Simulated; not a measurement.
# As2Ti2La2, r2SCAN: a self-consistent calculation at fixed positions

Program: an electronic-structure code (development build), plane waves with its own PAW datasets. The cell is a known structure type with other elements put in, at an estimated volume. It was generated, and needn't be a real material.

## Input

Lengths are in Å, energies in eV and positions fractional. Keys for the starting density, mixing and convergence are left out.

```yaml
crystal:
  lattice:
    - [0.0, 4.27375578, 0.0]
    - [4.27375578, 0.0, 0.0]
    - [2.13687738, 2.13687738, -7.62988314]
  atoms:
    - { symbol: As, position: [0.0, 0.0, 0.0] }
    - { symbol: As, position: [0.75, 0.25, 0.5] }
    - { symbol: Ti, position: [0.16511, 0.16511, 0.66978] }
    - { symbol: Ti, position: [0.91511, 0.41511, 0.16978] }
    - { symbol: La, position: [0.5808, 0.5808, 0.8384] }
    - { symbol: La, position: [0.3308, 0.8308, 0.3384] }
kpoints:
  mp_grid: { grid: [5, 5, 3], shift: [0.0, 0.0, 0.0] }
magnetization:
  spin_polarized: false
scf:
  occupations: { method: fermi_dirac }
  lower_state_search: "off"
hamiltonian:
  pseudopotentials: { kind: paw }
  xc: r2scan
basis:
  ecutwfc: 500
```

## Result

- Free energy: -27271.4752 eV per cell, -4545.2459 eV per atom (its zero depends on the PAW datasets)
- Energy extrapolated to zero smearing: -27271.3188 eV per cell
- Valence electrons: 76
- k-points at the start of the run: 24
- Spin: not polarised

Electrons near each atom are the smooth valence density's integral over a sphere (radii in Å: As 1.40, Ti 1.40, La 1.40). The spheres may overlap, only waves up to 11 Å⁻¹ are summed, and the values aren't ionic charges.

| Atom | Electrons |
|---|---|
| As 1 | 14.41 |
| As 2 | 14.41 |
| Ti 3 | 10.99 |
| Ti 4 | 10.99 |
| La 5 | 8.25 |
| La 6 | 8.25 |

Long-wave Fourier components of the smooth valence density, as its integral over the cell times exp(-iG·r), in electrons:

| h k l | d, Å | Re | Im |
|---|---|---|---|
| 0 1 0 | 4.115 | 6.37 | -15.9 |
| 0 1 1 | 4.115 | 6.37 | 15.9 |
| 1 0 0 | 4.115 | 15.9 | 6.37 |
| 1 0 1 | 4.115 | 15.9 | -6.37 |
| 0 0 2 | 3.815 | 8.97 | -4.61 |
| 0 1 2 | 3.272 | -1.56 | -6.95 |
| 0 1 -1 | 3.272 | -1.56 | 6.95 |
| 1 0 2 | 3.272 | 6.95 | -1.56 |
| 1 0 -1 | 3.272 | 6.95 | 1.56 |
| 1 1 0 | 2.810 | 16.5 | -18.0 |
| 1 1 2 | 2.810 | 16.5 | 18.0 |
| 1 -1 1 | 2.810 | 16.5 | 18.0 |
| 1 -1 -1 | 2.810 | 16.5 | -18.0 |
| 0 1 -2 | 2.484 | 20.8 | -6.86 |

This state isn't known to be the ground state.
